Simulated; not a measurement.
# TlClO4, r2SCAN: a self-consistent calculation at fixed positions

Program: an electronic-structure code (development build), plane waves with its own PAW datasets. The cell is a slab in vacuum. It was generated, and needn't be a real material.

## Input

Lengths are in Å, energies in eV and positions fractional. Keys for the starting density, mixing and convergence are left out.

```yaml
crystal:
  lattice:
    - [5.242826, 0.0, 0.0]
    - [-0.16042, -7.761008, 0.0]
    - [0.0, 0.0, 18.25237819]
  atoms:
    - { symbol: Tl, position: [0.116127, 0.62834, 0.46569274] }
    - { symbol: Cl, position: [0.12703, 0.120436, 0.47240817] }
    - { symbol: O, position: [0.389671, 0.247023, 0.47062292] }
    - { symbol: O, position: [0.576571, 0.485584, 0.53198135] }
    - { symbol: O, position: [0.856677, 0.248794, 0.47234477] }
    - { symbol: O, position: [0.079276, 0.993293, 0.53430726] }
kpoints:
  mp_grid: { grid: [4, 3, 1], shift: [0.0, 0.5, 0.0] }
magnetization:
  spin_polarized: false
scf:
  occupations: { method: fermi_dirac, width: 0.0478 }
  lower_state_search: "off"
hamiltonian:
  pseudopotentials: { kind: paw }
  xc: r2scan
efield:
  axis: 3
  dipole_correction: true
basis:
  ecutwfc: 500
```

## Result

- Free energy: -14800.8727 eV per cell, -2466.8121 eV per atom (its zero depends on the PAW datasets)
- Energy extrapolated to zero smearing: -14800.8503 eV per cell
- Valence electrons: 44
- k-points at the start of the run: 7
- Spin: not polarised

Electrons near each atom are the smooth valence density's integral over a sphere (radii in Å: Tl 1.40, Cl 1.28, O 0.95). The spheres may overlap, only waves up to 11 Å⁻¹ are summed, and the values aren't ionic charges.

| Atom | Electrons |
|---|---|
| Tl 1 | 11.05 |
| Cl 2 | 7.47 |
| O 3 | 5.49 |
| O 4 | 5.17 |
| O 5 | 5.45 |
| O 6 | 5.75 |

Long-wave Fourier components of the smooth valence density, as its integral over the cell times exp(-iG·r), in electrons:

| h k l | d, Å | Re | Im |
|---|---|---|---|
| 0 0 1 | 18.252 | -42.5 | -3.42 |
| 0 0 2 | 9.126 | 38.3 | 6.35 |
| 0 1 0 | 7.761 | -3.40 | -7.95 |
| 0 1 1 | 7.142 | 2.27 | 8.78 |
| 0 1 -1 | 7.142 | 4.25 | 6.82 |
| 0 0 3 | 6.084 | -32.1 | -8.43 |
| 0 1 2 | 5.912 | -0.92 | -9.18 |
| 0 1 -2 | 5.912 | -4.78 | -5.54 |
| 1 0 0 | 5.242 | 10.2 | -9.57 |
| 1 0 1 | 5.038 | -11.7 | 7.19 |
| 1 0 -1 | 5.038 | -7.91 | 11.2 |
| 0 1 3 | 4.788 | -0.51 | 9.09 |
| 0 1 -3 | 4.788 | 5.05 | 4.22 |
| 0 0 4 | 4.563 | 24.8 | 9.52 |

This state isn't known to be the ground state.
